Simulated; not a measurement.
# HCs2Cl6, a composed functional: a self-consistent calculation at fixed positions

Program: an electronic-structure code (development build), plane waves with its own PAW datasets. The cell is a known structure type with other elements put in, then strained and with its atoms displaced. It was generated, and needn't be a real material.

## Input

Lengths are in Å, energies in eV and positions fractional. Keys for the starting density, mixing and convergence are left out.

```yaml
crystal:
  lattice:
    - [0.130197, 4.993765, 4.921795]
    - [5.063143, 0.078598, 4.973394]
    - [5.028426, 5.010647, 0.113315]
  atoms:
    - { symbol: H, position: [0.007591, 0.993878, 0.996424] }
    - { symbol: Cs, position: [0.255393, 0.255868, 0.248053] }
    - { symbol: Cs, position: [0.757057, 0.757993, 0.744815] }
    - { symbol: Cl, position: [0.225937, 0.769276, 0.76832] }
    - { symbol: Cl, position: [0.766273, 0.228417, 0.771286] }
    - { symbol: Cl, position: [0.767703, 0.225065, 0.23705] }
    - { symbol: Cl, position: [0.233116, 0.770168, 0.224056] }
    - { symbol: Cl, position: [0.770881, 0.755275, 0.234804] }
    - { symbol: Cl, position: [0.221115, 0.229868, 0.772601] }
kpoints:
  mp_grid: { grid: [3, 3, 3], shift: [0.5, 0.0, 0.0] }
magnetization:
  spin_polarized: false
scf:
  occupations: { method: fermi_dirac }
  lower_state_search: "off"
hamiltonian:
  pseudopotentials: { kind: paw }
  xc: { exchange: r2scan, correlation: pbe }
basis:
  ecutwfc: 500
```

## Result

- Free energy: -17893.6328 eV per cell, -1988.1814 eV per atom (its zero depends on the PAW datasets)
- Energy extrapolated to zero smearing: -17893.3624 eV per cell
- Valence electrons: 61
- k-points at the start of the run: 14
- Spin: not polarised

Electrons near each atom are the smooth valence density's integral over a sphere (radii in Å: H 0.66, Cs 1.40, Cl 1.28). The spheres may overlap, only waves up to 11 Å⁻¹ are summed, and the values aren't ionic charges.

| Atom | Electrons |
|---|---|
| H 1 | 0.32 |
| Cs 2 | 6.71 |
| Cs 3 | 6.71 |
| Cl 4 | 6.05 |
| Cl 5 | 6.05 |
| Cl 6 | 6.05 |
| Cl 7 | 6.05 |
| Cl 8 | 6.04 |
| Cl 9 | 6.04 |

Long-wave Fourier components of the smooth valence density, as its integral over the cell times exp(-iG·r), in electrons:

| h k l | d, Å | Re | Im |
|---|---|---|---|
| 1 1 1 | 5.833 | 4.73 | 0.14 |
| 0 1 0 | 5.712 | 4.86 | 0.11 |
| 0 0 1 | 5.657 | 4.81 | -0.02 |
| 1 0 0 | 5.633 | 5.30 | 0.05 |
| 0 1 1 | 4.978 | 0.34 | 0.74 |
| 1 0 1 | 4.962 | 0.39 | 0.05 |
| 1 1 0 | 4.889 | 0.49 | 0.66 |
| 1 1 2 | 3.548 | 0.45 | -0.39 |
| 1 2 1 | 3.547 | 0.43 | -1.69 |
| 2 1 1 | 3.504 | 0.44 | -1.24 |
| 1 -1 0 | 3.482 | 0.34 | -0.19 |
| 0 1 -1 | 3.462 | 0.33 | -0.70 |
| 1 0 -1 | 3.431 | 0.29 | -1.29 |
| 1 2 2 | 3.043 | -0.45 | 0.06 |

This state isn't known to be the ground state.
